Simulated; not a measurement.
# Cs4In6, a composed functional: a self-consistent calculation at fixed positions

Program: an electronic-structure code (development build), plane waves with its own PAW datasets. The cell matches entry 1525490 of the Crystallography Open Database, at 1.007 times its volume per atom.

## Input

Lengths are in Å, energies in eV and positions fractional. Keys for the starting density, mixing and convergence are left out.

```yaml
crystal:
  lattice:
    - [-3.46334938, 3.46334938, 8.27595152]
    - [3.46334938, -3.46334938, 8.27595152]
    - [3.46334938, 3.46334938, -8.27595152]
  atoms:
    - { symbol: Cs, position: [0.25, 0.75, 0.5] }
    - { symbol: In, position: [0.9941, 0.2891, 0.295] }
    - { symbol: In, position: [0.7109, 0.0059, 0.705] }
    - { symbol: In, position: [0.9941, 0.6991, 0.705] }
    - { symbol: In, position: [0.3009, 0.0059, 0.295] }
    - { symbol: In, position: [0.1398, 0.1398, 0.0] }
    - { symbol: In, position: [0.8602, 0.8602, 0.0] }
    - { symbol: Cs, position: [0.388, 0.388, 0.0] }
    - { symbol: Cs, position: [0.612, 0.612, 0.0] }
    - { symbol: Cs, position: [0.75, 0.25, 0.5] }
kpoints:
  mp_grid: { grid: [3, 3, 4], shift: [0.5, 0.5, 0.5] }
magnetization:
  spin_polarized: false
scf:
  occupations: { method: fermi_dirac }
  lower_state_search: "off"
hamiltonian:
  pseudopotentials: { kind: paw }
  xc: { exchange: { rpbe: 0.72, pbe: 0.28 }, correlation: pbe }
basis:
  ecutwfc: 420
```

## Result

- Free energy: -56335.5240 eV per cell, -5633.5524 eV per atom (its zero depends on the PAW datasets)
- Energy extrapolated to zero smearing: -56335.5040 eV per cell
- Valence electrons: 114
- k-points at the start of the run: 12
- Spin: not polarised

Electrons near each atom are the smooth valence density's integral over a sphere (radii in Å: Cs 1.40, In 1.40). The spheres may overlap, only waves up to 11 Å⁻¹ are summed, and the values aren't ionic charges.

| Atom | Electrons |
|---|---|
| Cs 1 | 6.70 |
| In 2 | 11.49 |
| In 3 | 11.49 |
| In 4 | 11.49 |
| In 5 | 11.49 |
| In 6 | 11.43 |
| In 7 | 11.43 |
| Cs 8 | 6.70 |
| Cs 9 | 6.70 |
| Cs 10 | 6.70 |

Long-wave Fourier components of the smooth valence density, as the integral over the cell of the density times exp(-iG·r), in electrons:

| h k l | d, Å | Re | Im |
|---|---|---|---|
| 1 1 -1 | 8.276 | 30.8 | 0.00 |
| 0 1 0 | 6.390 | 20.6 | -1.09 |
| 0 1 -1 | 6.390 | 20.6 | 1.09 |
| 1 0 0 | 6.390 | 20.6 | 1.09 |
| 1 0 -1 | 6.390 | 20.6 | -1.09 |
| 0 0 1 | 4.898 | 9.19 | 0.00 |
| 1 -1 0 | 4.898 | 9.18 | 0.00 |
| 1 2 -2 | 4.316 | 1.86 | 2.76 |
| 1 2 -1 | 4.316 | 1.86 | -2.76 |
| 2 1 -1 | 4.316 | 1.86 | 2.76 |
| 2 1 -2 | 4.316 | 1.86 | -2.76 |
| 0 2 -1 | 4.215 | -3.07 | 0.00 |
| 1 1 0 | 4.215 | -3.07 | 0.00 |
| 1 1 -2 | 4.215 | -3.07 | 0.00 |

This state isn't known to be the ground state.
